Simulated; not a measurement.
# Ga2S2Hf2Se, PBE: a self-consistent calculation at fixed positions

Program: an electronic-structure code (development build), plane waves with its own PAW datasets. The cell is a crystal's, with a point defect. It was generated, and needn't be a real material.

## Input

Lengths are in Å, energies in eV and positions fractional. Keys for the starting density, mixing and convergence are left out.

```yaml
crystal:
  lattice:
    - [3.83504, 0.014461, 0.031304]
    - [0.014461, 3.793801, -0.012674]
    - [0.071145, -0.028806, 8.699022]
  atoms:
    - { symbol: Ga, position: [0.995595, 0.018818, 0.997515] }
    - { symbol: Ga, position: [0.484873, 0.596632, 0.028082] }
    - { symbol: S, position: [0.000509, 0.495881, 0.601679] }
    - { symbol: S, position: [0.469389, 0.018064, 0.414946] }
    - { symbol: Hf, position: [0.038034, 0.427208, 0.27421] }
    - { symbol: Hf, position: [0.53587, 0.027639, 0.724036] }
    - { symbol: Se, position: [0.055376, 0.431994, 0.844214] }
kpoints:
  mp_grid: { grid: [5, 5, 2], shift: [0.0, 0.5, 0.0] }
magnetization:
  spin_polarized: false
scf:
  occupations: { method: fermi_dirac }
  lower_state_search: "off"
hamiltonian:
  pseudopotentials: { kind: paw }
  xc: pbe
basis:
  ecutwfc: 420
```

## Result

- Free energy: -46280.8321 eV per cell, -6611.5474 eV per atom (its zero depends on the PAW datasets)
- Energy extrapolated to zero smearing: -46280.7716 eV per cell
- Valence electrons: 106
- k-points at the start of the run: 26
- Spin: not polarised

Electrons near each atom are the smooth valence density's integral over a sphere (radii in Å: Ga 1.40, S 1.32, Hf 1.40, Se 1.40). The spheres may overlap, only waves up to 11 Å⁻¹ are summed, and the values aren't ionic charges.

| Atom | Electrons |
|---|---|
| Ga 1 | 12.74 |
| Ga 2 | 12.32 |
| S 3 | 5.56 |
| S 4 | 5.31 |
| Hf 5 | 23.74 |
| Hf 6 | 23.99 |
| Se 7 | 15.97 |

Long-wave Fourier components of the smooth valence density, as its integral over the cell times exp(-iG·r), in electrons:

| h k l | d, Å | Re | Im |
|---|---|---|---|
| 0 0 1 | 8.698 | 16.2 | 11.0 |
| 0 0 2 | 4.349 | -20.7 | 7.90 |
| 1 0 0 | 3.835 | 11.6 | -5.88 |
| 0 1 0 | 3.794 | -7.66 | -13.2 |
| 1 0 1 | 3.530 | 0.99 | -24.2 |
| 1 0 -1 | 3.488 | 12.6 | 19.3 |
| 0 1 -1 | 3.486 | -4.74 | -20.4 |
| 0 1 1 | 3.469 | -4.87 | 28.0 |
| 1 0 2 | 2.900 | 2.30 | 19.1 |
| 0 0 3 | 2.899 | 22.3 | -1.93 |
| 0 1 -2 | 2.868 | -2.59 | 26.5 |
| 1 0 -2 | 2.853 | -9.37 | -17.3 |
| 0 1 2 | 2.849 | 11.9 | 3.67 |
| 1 1 0 | 2.707 | -29.0 | -3.19 |

This state isn't known to be the ground state.
